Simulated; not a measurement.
# Ti2Cd, a composed functional: a self-consistent calculation at fixed positions

Program: an electronic-structure code (development build), plane waves with its own PAW datasets. The cell is strained, with displaced atoms. It was generated, and needn't be a real material.

## Input

Lengths are in Å, energies in eV and positions fractional. Keys for the starting density, mixing and convergence are left out.

```yaml
crystal:
  lattice:
    - [-0.010697, 2.896273, 0.012312]
    - [2.921621, -0.010697, -0.006317]
    - [1.470256, 1.413953, -6.824709]
  atoms:
    - { symbol: Ti, position: [0.364844, 0.30889, 0.348886] }
    - { symbol: Ti, position: [0.643786, 0.662235, 0.647514] }
    - { symbol: Cd, position: [0.992734, 0.011656, 0.013002] }
kpoints:
  mp_grid: { grid: [4, 4, 2], shift: [0, 0, 0] }
magnetization:
  spin_polarized: false
scf:
  occupations: { method: methfessel_paxton, width: 0.1077 }
hamiltonian:
  pseudopotentials: { kind: paw }
  xc: { exchange: pbesol, correlation: pbesol, exx: { coeff: 0.213 } }
basis:
  ecutwfc: 420
```

## Result

The hybrid ran on the mesh above. Its free energy and density were then corrected to a 6×6×3 mesh, by adding the change that a PBEsol run showed between the two meshes.

- Free energy: -13163.1179 eV per cell, -4387.7060 eV per atom (its zero depends on the PAW datasets)
- Valence electrons: 44
- k-points at the start of the run: 20
- Spin: not polarised

Electrons near each atom are the smooth valence density's integral over a sphere (radii in Å: Ti 1.40, Cd 1.40). The spheres may overlap, only waves up to 11 Å⁻¹ are summed, and the values aren't ionic charges.

| Atom | Electrons |
|---|---|
| Ti 1 | 10.78 |
| Ti 2 | 10.73 |
| Cd 3 | 18.87 |

Long-wave Fourier components of the smooth valence density, as its integral over the cell times exp(-iG·r), in electrons:

| h k l | d, Å | Re | Im |
|---|---|---|---|
| 0 0 1 | 6.827 | 5.57 | -1.64 |
| 0 0 2 | 3.414 | 9.81 | -2.47 |
| 0 1 1 | 2.859 | 6.59 | -2.65 |
| 0 1 0 | 2.854 | 6.92 | -1.52 |
| 1 0 0 | 2.838 | 4.19 | 0.82 |
| 1 0 1 | 2.828 | 9.67 | -0.40 |
| 0 1 2 | 2.463 | 22.9 | -1.36 |
| 0 1 -1 | 2.454 | 23.1 | 1.03 |
| 1 0 -1 | 2.453 | 23.3 | 1.00 |
| 1 0 2 | 2.434 | 22.2 | -1.38 |
| 0 0 3 | 2.276 | 20.7 | -2.22 |
| 1 -1 0 | 2.064 | 19.1 | -0.01 |
| 1 1 1 | 2.049 | 19.1 | -0.31 |
| 0 1 3 | 1.999 | 2.02 | -3.72 |

This state isn't known to be the ground state.
